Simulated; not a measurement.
# Ba2BiYN6, PBE with spin-orbit coupling: a self-consistent calculation at fixed positions

Program: an electronic-structure code (development build), plane waves with its own PAW datasets. The cell is a known structure type with other elements put in, then strained and with its atoms displaced. It was generated, and needn't be a real material.

## Input

Lengths are in Å, energies in eV and positions fractional. Keys for the starting density, mixing and convergence are left out.

```yaml
crystal:
  lattice:
    - [0.183557, 4.408827, 4.167361]
    - [4.461021, 0.161717, 4.189201]
    - [4.543743, 4.513389, 0.078995]
  atoms:
    - { symbol: Ba, position: [0.245011, 0.259869, 0.255529] }
    - { symbol: Ba, position: [0.744811, 0.759074, 0.753037] }
    - { symbol: Bi, position: [0.99619, 0.011794, 0.994978] }
    - { symbol: "Y", position: [0.495266, 0.501617, 0.506451] }
    - { symbol: "N", position: [0.75877, 0.241116, 0.243605] }
    - { symbol: "N", position: [0.256393, 0.75305, 0.253247] }
    - { symbol: "N", position: [0.228934, 0.751606, 0.755983] }
    - { symbol: "N", position: [0.751699, 0.242629, 0.763728] }
    - { symbol: "N", position: [0.246305, 0.245464, 0.761211] }
    - { symbol: "N", position: [0.761871, 0.757613, 0.246768] }
kpoints:
  mp_grid: { grid: [4, 4, 4], shift: [0.5, 0.0, 0.0] }
magnetization:
  noncollinear: true
  spin_orbit: true
scf:
  occupations: { method: fermi_dirac }
hamiltonian:
  pseudopotentials: { kind: paw_fr }
  xc: pbe
basis:
  ecutwfc: 420
```

## Result

- Free energy: -30494.1366 eV per cell, -3049.4137 eV per atom (its zero depends on the PAW datasets)
- Energy extrapolated to zero smearing: -30493.9633 eV per cell
- Valence electrons: 76
- k-points at the start of the run: 32
- Spin: spinor wavefunctions, with every site's spin moment under 0.01 μB

Electrons near each atom are the smooth valence density's integral over a sphere (radii in Å: Ba 1.40, Bi 1.40, Y 1.40, N 1.02). The spheres may overlap, only waves up to 11 Å⁻¹ are summed, and the values aren't ionic charges.

| Atom | Electrons |
|---|---|
| Ba 1 | 7.38 |
| Ba 2 | 7.39 |
| Bi 3 | 13.50 |
| Y 4 | 9.53 |
| N 5 | 4.65 |
| N 6 | 4.61 |
| N 7 | 4.63 |
| N 8 | 4.69 |
| N 9 | 4.79 |
| N 10 | 4.73 |

Long-wave Fourier components of the smooth valence density, as its integral over the cell times exp(-iG·r), in electrons:

| h k l | d, Å | Re | Im |
|---|---|---|---|
| 1 1 1 | 5.128 | 3.48 | -0.08 |
| 0 0 1 | 5.002 | 4.22 | 0.68 |
| 0 1 0 | 4.889 | 4.10 | -0.76 |
| 1 0 0 | 4.856 | 4.36 | 0.05 |
| 0 1 1 | 4.404 | 15.1 | -0.67 |
| 1 0 1 | 4.374 | 15.0 | 1.02 |
| 1 1 0 | 4.138 | 14.7 | 0.64 |
| 1 1 2 | 3.201 | 14.6 | -1.10 |
| 1 2 1 | 3.051 | 13.5 | -2.17 |
| 2 1 1 | 3.025 | 13.3 | 1.84 |
| 1 -1 0 | 3.014 | 13.2 | 1.66 |
| 0 1 -1 | 2.987 | 13.0 | -1.29 |
| 1 0 -1 | 2.981 | 13.0 | 0.65 |
| 1 2 2 | 2.704 | 1.98 | -0.09 |

A later search on this cell and these settings reached a state 11 meV per atom lower, so the state above isn't the ground state.
